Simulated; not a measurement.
# As2Mn2Rb2, LDA +U: a self-consistent calculation at fixed positions

Program: an electronic-structure code (development build), plane waves with its own PAW datasets. The cell matches entry 1521904 of the Crystallography Open Database, at 1.025 times its volume per atom.

## Input

Lengths are in Å, energies in eV and positions fractional. Keys for the starting density, mixing and convergence are left out.

```yaml
crystal:
  lattice:
    - [4.43663, 0.0, 0.0]
    - [0.0, 4.43663, 0.0]
    - [0.0, 0.0, 8.131132]
  atoms:
    - { symbol: As, position: [0.0, 0.5, 0.1884] }
    - { symbol: As, position: [0.5, 0.0, 0.8116] }
    - { symbol: Mn, position: [0.0, 0.0, 0.0] }
    - { symbol: Mn, position: [0.5, 0.5, 0.0] }
    - { symbol: Rb, position: [0.0, 0.5, 0.6434] }
    - { symbol: Rb, position: [0.5, 0.0, 0.3566] }
kpoints:
  mp_grid: { grid: [4, 4, 3], shift: [0.0, 0.0, 0.0] }
magnetization:
  spin_polarized: false
scf:
  occupations: { method: fermi_dirac }
  lower_state_search: "off"
hamiltonian:
  pseudopotentials: { kind: paw }
  xc: lda
  hubbard:
    projectors: all-electron-ortho-atomic
    sites: [{ species: Mn, l: d, u_eff: 6.61 }]
basis:
  ecutwfc: 420
```

## Result

- Free energy: -23557.4927 eV per cell, -3926.2488 eV per atom (its zero depends on the PAW datasets)
- Energy extrapolated to zero smearing: -23557.4030 eV per cell
- Valence electrons: 78
- k-points at the start of the run: 12
- Spin: not polarised

Electrons near each atom are the smooth valence density's integral over a sphere (radii in Å: As 1.40, Mn 1.40, Rb 1.40). The spheres may overlap, only waves up to 11 Å⁻¹ are summed, and the values aren't ionic charges.

| Atom | Electrons |
|---|---|
| As 1 | 14.06 |
| As 2 | 14.06 |
| Mn 3 | 14.07 |
| Mn 4 | 14.07 |
| Rb 5 | 7.48 |
| Rb 6 | 7.48 |

Eigenvalues of the Hubbard occupation matrices (for one spin):

- Mn 3 3d: 0.10 0.40 0.40 0.98 0.98
- Mn 4 3d: 0.10 0.40 0.40 0.98 0.98

Long-wave Fourier components of the smooth valence density, as the integral over the cell of the density times exp(-iG·r), in electrons:

| h k l | d, Å | Re | Im |
|---|---|---|---|
| 0 0 1 | 8.131 | 29.3 | 0.00 |
| 0 0 2 | 4.066 | 4.15 | 0.00 |
| 0 1 1 | 3.895 | 0.00 | 13.2 |
| 0 1 -1 | 3.895 | 0.00 | -13.2 |
| 1 0 1 | 3.895 | 0.00 | -13.2 |
| 1 0 -1 | 3.895 | 0.00 | 13.2 |
| 1 1 0 | 3.137 | -8.32 | 0.00 |
| 1 -1 0 | 3.137 | -8.32 | 0.00 |
| 0 1 2 | 2.997 | 0.00 | 22.1 |
| 0 1 -2 | 2.997 | 0.00 | -22.1 |
| 1 0 2 | 2.997 | 0.00 | -22.1 |
| 1 0 -2 | 2.997 | 0.00 | 22.1 |
| 1 1 1 | 2.927 | 18.1 | 0.00 |
| 1 1 -1 | 2.927 | 18.1 | 0.00 |

A later search on this cell and these settings reached a state 340 meV per atom lower, so the state above isn't the ground state. Spin polarisation was switched off, and a magnetic state may lie much lower.
